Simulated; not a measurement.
# Ge4Rh4Hf4, BLYP with spin-orbit coupling: a self-consistent calculation at fixed positions

Program: an electronic-structure code (development build), plane waves with its own PAW datasets. The cell is a known structure type with other elements put in, at an estimated volume. It was generated, and needn't be a real material.

## Input

Lengths are in Å, energies in eV and positions fractional. Keys for the starting density, mixing and convergence are left out.

```yaml
crystal:
  lattice:
    - [6.544549, 0.0, 0.0]
    - [0.0, 4.096173, 0.0]
    - [0.0, 0.0, 7.280034]
  atoms:
    - { symbol: Ge, position: [0.788, 0.25, 0.607] }
    - { symbol: Ge, position: [0.712, 0.75, 0.107] }
    - { symbol: Ge, position: [0.288, 0.25, 0.893] }
    - { symbol: Ge, position: [0.212, 0.75, 0.393] }
    - { symbol: Rh, position: [0.155, 0.25, 0.561] }
    - { symbol: Rh, position: [0.345, 0.75, 0.061] }
    - { symbol: Rh, position: [0.655, 0.25, 0.939] }
    - { symbol: Rh, position: [0.845, 0.75, 0.439] }
    - { symbol: Hf, position: [0.506, 0.25, 0.301] }
    - { symbol: Hf, position: [0.994, 0.75, 0.801] }
    - { symbol: Hf, position: [0.006, 0.25, 0.199] }
    - { symbol: Hf, position: [0.494, 0.75, 0.699] }
kpoints:
  mp_grid: { grid: [3, 5, 3], shift: [0.0, 0.0, 0.5] }
magnetization:
  noncollinear: true
  spin_orbit: true
scf:
  occupations: { method: fermi_dirac }
hamiltonian:
  pseudopotentials: { kind: paw_fr }
  xc: blyp
basis:
  ecutwfc: 420
```

## Result

- Free energy: -105960.0521 eV per cell, -8830.0043 eV per atom (its zero depends on the PAW datasets)
- Energy extrapolated to zero smearing: -105959.9149 eV per cell
- Valence electrons: 228
- k-points at the start of the run: 12
- Spin: spinor wavefunctions, with every site's spin moment under 0.01 μB

Electrons near each atom are the smooth valence density's integral over a sphere (radii in Å: Ge 1.40, Rh 1.40, Hf 1.40). The spheres may overlap, only waves up to 11 Å⁻¹ are summed, and the values aren't ionic charges.

| Atom | Electrons |
|---|---|
| Ge 1 | 13.60 |
| Ge 2 | 13.60 |
| Ge 3 | 13.60 |
| Ge 4 | 13.60 |
| Rh 5 | 16.66 |
| Rh 6 | 16.66 |
| Rh 7 | 16.66 |
| Rh 8 | 16.66 |
| Hf 9 | 23.97 |
| Hf 10 | 23.97 |
| Hf 11 | 23.97 |
| Hf 12 | 23.97 |

Long-wave Fourier components of the smooth valence density, as its integral over the cell times exp(-iG·r), in electrons:

| h k l | d, Å | Re | Im |
|---|---|---|---|
| 1 0 1 | 4.867 | -10.7 | 0.00 |
| 1 0 -1 | 4.867 | -10.7 | 0.00 |
| 0 0 2 | 3.640 | -17.1 | 0.00 |
| 0 1 1 | 3.570 | -28.3 | 0.00 |
| 0 1 -1 | 3.570 | 28.3 | 0.00 |
| 2 0 0 | 3.272 | 19.9 | 0.00 |
| 1 0 2 | 3.181 | 10.6 | 0.00 |
| 1 0 -2 | 3.181 | -10.6 | 0.00 |
| 1 1 1 | 3.134 | 3.13 | 0.00 |
| 1 1 -1 | 3.134 | 3.13 | 0.00 |
| 1 -1 1 | 3.134 | -3.13 | 0.00 |
| 1 -1 -1 | 3.134 | -3.13 | 0.00 |
| 2 0 1 | 2.985 | -1.17 | 0.00 |
| 2 0 -1 | 2.985 | 1.17 | 0.00 |

This state isn't known to be the ground state.
